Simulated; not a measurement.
# LiS4Zn, a composed functional: a self-consistent calculation at fixed positions

Program: an electronic-structure code (development build), plane waves with its own PAW datasets. The cell is a crystal's, with a point defect. It was generated, and needn't be a real material.

## Input

Lengths are in Å, energies in eV and positions fractional. Keys for the starting density, mixing and convergence are left out.

```yaml
crystal:
  lattice:
    - [-0.123492, 5.829696, 0.101111]
    - [5.698298, -0.123492, -0.035026]
    - [2.81461, 2.774564, -4.377439]
  atoms:
    - { symbol: Li, position: [0.498978, 0.493764, 0.012221] }
    - { symbol: S, position: [0.40407, 0.91107, 0.740769] }
    - { symbol: S, position: [0.085784, 0.1441, 0.267691] }
    - { symbol: S, position: [0.850786, 0.350534, 0.736849] }
    - { symbol: S, position: [0.652269, 0.595013, 0.267952] }
    - { symbol: Zn, position: [0.001064, 0.993182, 0.997676] }
kpoints:
  mp_grid: { grid: [4, 4, 4], shift: [0.5, 0.5, 0.0] }
magnetization:
  spin_polarized: false
scf:
  occupations: { method: methfessel_paxton, width: 0.2292 }
  lower_state_search: "off"
hamiltonian:
  pseudopotentials: { kind: paw }
  xc:
    exchange: { pbe: { weight: 1.0, kappa: 0.633, mu: 0.2785 } }
    correlation: pbesol
basis:
  ecutwfc: 420
```

## Result

- Free energy: -7202.7217 eV per cell, -1200.4536 eV per atom (its zero depends on the PAW datasets)
- Energy extrapolated to zero smearing: -7202.7160 eV per cell
- Valence electrons: 39
- k-points at the start of the run: 32
- Spin: not polarised

Electrons near each atom are the smooth valence density's integral over a sphere (radii in Å: Li 1.40, S 1.32, Zn 1.40). The spheres may overlap, only waves up to 11 Å⁻¹ are summed, and the values aren't ionic charges.

| Atom | Electrons |
|---|---|
| Li 1 | 2.97 |
| S 2 | 4.95 |
| S 3 | 4.98 |
| S 4 | 4.94 |
| S 5 | 5.02 |
| Zn 6 | 11.43 |

Long-wave Fourier components of the smooth valence density, as its integral over the cell times exp(-iG·r), in electrons:

| h k l | d, Å | Re | Im |
|---|---|---|---|
| 1 0 0 | 4.938 | 8.06 | 2.26 |
| 0 1 1 | 4.808 | 8.11 | 2.90 |
| 1 0 1 | 4.783 | 7.94 | -2.22 |
| 0 1 0 | 4.759 | 7.98 | -1.76 |
| 0 0 1 | 4.408 | 10.7 | -0.05 |
| 1 -1 0 | 4.160 | 11.4 | -0.68 |
| 1 1 1 | 3.987 | 11.1 | 0.84 |
| 1 -1 -1 | 3.077 | 10.0 | 9.73 |
| 1 1 0 | 2.981 | 10.3 | -9.29 |
| 1 -1 1 | 2.977 | 10.1 | -10.2 |
| 1 1 2 | 2.934 | 10.4 | 9.70 |
| 2 0 1 | 2.912 | 1.14 | -0.11 |
| 0 2 1 | 2.847 | 1.21 | 1.03 |
| 1 0 -1 | 2.661 | 5.84 | 0.64 |

This state isn't known to be the ground state.
